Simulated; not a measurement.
# Mo2Cl6, PBE: a self-consistent calculation at fixed positions

Program: an electronic-structure code (development build), plane waves with its own PAW datasets. The cell matches entry 5910110 of the Crystallography Open Database, at 1.026 times its volume per atom.

## Input

Lengths are in Å, energies in eV and positions fractional. Keys for the starting density, mixing and convergence are left out.

```yaml
crystal:
  lattice:
    - [3.072129, 4.914297, 0.0]
    - [3.072129, -4.914297, 0.0]
    - [4.166496, 0.0, -6.039688]
  atoms:
    - { symbol: Mo, position: [0.1417, 0.8583, 0.0], spin: 2, spin_axis: [0.56784, 0.0, -0.82314] }
    - { symbol: Mo, position: [0.8583, 0.1417, 0.0], spin: -2, spin_axis: [0.56784, 0.0, -0.82314] }
    - { symbol: Cl, position: [0.672, 0.332, 0.777] }
    - { symbol: Cl, position: [0.668, 0.328, 0.223] }
    - { symbol: Cl, position: [0.328, 0.668, 0.223] }
    - { symbol: Cl, position: [0.332, 0.672, 0.777] }
    - { symbol: Cl, position: [0.008, 0.008, 0.726] }
    - { symbol: Cl, position: [0.992, 0.992, 0.274] }
kpoints:
  mp_grid: { grid: [4, 4, 3], shift: [0.0, 0.0, 0.5] }
magnetization:
  noncollinear: true
  spin_orbit: false
scf:
  occupations: { method: fermi_dirac, width: 0.0727 }
hamiltonian:
  pseudopotentials: { kind: paw }
  xc: pbe
basis:
  ecutwfc: 420
```

## Result

- Free energy: -16395.8426 eV per cell, -2049.4803 eV per atom (its zero depends on the PAW datasets)
- Energy extrapolated to zero smearing: -16395.8426 eV per cell
- Valence electrons: 70
- k-points at the start of the run: 17
- Spin: spinor wavefunctions
- Total spin moment of the cell: about (0.0, 0.0, 0.0) μB

Electrons near each atom are the smooth valence density's integral over a sphere (radii in Å: Mo 1.40, Cl 1.28). The spheres may overlap, only waves up to 11 Å⁻¹ are summed, and the values aren't ionic charges. The spin moments are the program's own, under a smooth weight round each atom that overlaps its neighbours', so an atom can show some of a neighbour's spin and they needn't add up to the total.

| Atom | Electrons | Spin moment (x, y, z), μB |
|---|---|---|
| Mo 1 | 12.50 | 0.73, 0.00, -1.06 |
| Mo 2 | 12.50 | -0.73, 0.00, 1.06 |
| Cl 3 | 6.23 | 0.01, 0.00, -0.01 |
| Cl 4 | 6.23 | 0.01, 0.00, -0.01 |
| Cl 5 | 6.23 | -0.01, 0.00, 0.01 |
| Cl 6 | 6.23 | -0.01, 0.00, 0.01 |
| Cl 7 | 6.26 | 0.00, 0.00, 0.00 |
| Cl 8 | 6.26 | 0.00, 0.00, 0.00 |

Long-wave Fourier components of the smooth valence density, as its integral over the cell times exp(-iG·r), in electrons:

| h k l | d, Å | Re | Im |
|---|---|---|---|
| 0 0 1 | 6.040 | 25.7 | 0.00 |
| 0 1 1 | 5.020 | 10.7 | 0.00 |
| 1 0 1 | 5.020 | 10.7 | 0.00 |
| 1 -1 0 | 4.914 | -5.23 | 0.00 |
| 0 1 0 | 4.497 | 13.3 | 0.00 |
| 1 0 0 | 4.497 | 13.3 | 0.00 |
| 1 -1 1 | 3.812 | -6.69 | 0.00 |
| 1 -1 -1 | 3.812 | -6.69 | 0.00 |
| 0 1 2 | 3.435 | 10.3 | 0.00 |
| 1 0 2 | 3.435 | 10.3 | 0.00 |
| 1 1 1 | 3.023 | 17.9 | 0.00 |
| 0 0 2 | 3.020 | -4.44 | 0.00 |
| 0 1 -1 | 2.961 | 7.16 | 0.00 |
| 1 0 -1 | 2.961 | 7.16 | 0.00 |

This state isn't known to be the ground state.
